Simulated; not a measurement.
# SnMn2, RPBE with spin-orbit coupling: a self-consistent calculation at fixed positions

Program: an electronic-structure code (development build), plane waves with its own PAW datasets. The cell is a known structure type with other elements put in, at an estimated volume. It was generated, and needn't be a real material.

## Input

Lengths are in Å, energies in eV and positions fractional. Keys for the starting density, mixing and convergence are left out.

```yaml
crystal:
  lattice:
    - [0.0, 3.321914, 3.321914]
    - [3.321914, 0.0, 3.321914]
    - [3.321914, 3.321914, 0.0]
  atoms:
    - { symbol: Sn, position: [0.0, 0.0, 0.0] }
    - { symbol: Mn, position: [0.25, 0.25, 0.25] }
    - { symbol: Mn, position: [0.75, 0.75, 0.75] }
kpoints:
  mp_grid: { grid: [5, 5, 5], shift: [0.0, 0.0, 0.0] }
magnetization:
  noncollinear: true
  spin_orbit: true
scf:
  occupations: { method: gaussian, width: 0.2389 }
hamiltonian:
  pseudopotentials: { kind: paw_fr }
  xc: rpbe
basis:
  ecutwfc: 420
```

## Result

- Free energy: -13837.2881 eV per cell, -4612.4294 eV per atom (its zero depends on the PAW datasets)
- Energy extrapolated to zero smearing: -13837.0674 eV per cell
- Valence electrons: 44
- k-points at the start of the run: 10
- Spin: spinor wavefunctions, with every site's spin moment under 0.01 μB

Electrons near each atom are the smooth valence density's integral over a sphere (radii in Å: Sn 1.40, Mn 1.40). The spheres may overlap, only waves up to 11 Å⁻¹ are summed, and the values aren't ionic charges.

| Atom | Electrons |
|---|---|
| Sn 1 | 12.26 |
| Mn 2 | 13.93 |
| Mn 3 | 13.93 |

Long-wave Fourier components of the smooth valence density, as the integral over the cell of the density times exp(-iG·r), in electrons:

| h k l | d, Å | Re | Im |
|---|---|---|---|
| 1 1 1 | 3.836 | 9.73 | 0.00 |
| 0 1 0 | 3.836 | 9.73 | 0.00 |
| 1 0 0 | 3.836 | 9.73 | 0.00 |
| 0 0 1 | 3.836 | 9.73 | 0.00 |
| 0 1 1 | 3.322 | -13.0 | 0.00 |
| 1 0 1 | 3.322 | -13.0 | 0.00 |
| 1 1 0 | 3.322 | -13.0 | 0.00 |
| 0 1 -1 | 2.349 | 23.8 | 0.00 |
| 1 0 -1 | 2.349 | 23.8 | 0.00 |
| 1 1 2 | 2.349 | 23.8 | 0.00 |
| 1 2 1 | 2.349 | 23.8 | 0.00 |
| 1 -1 0 | 2.349 | 23.8 | 0.00 |
| 2 1 1 | 2.349 | 23.8 | 0.00 |
| 0 2 1 | 2.003 | 5.14 | 0.00 |

This state isn't known to be the ground state.
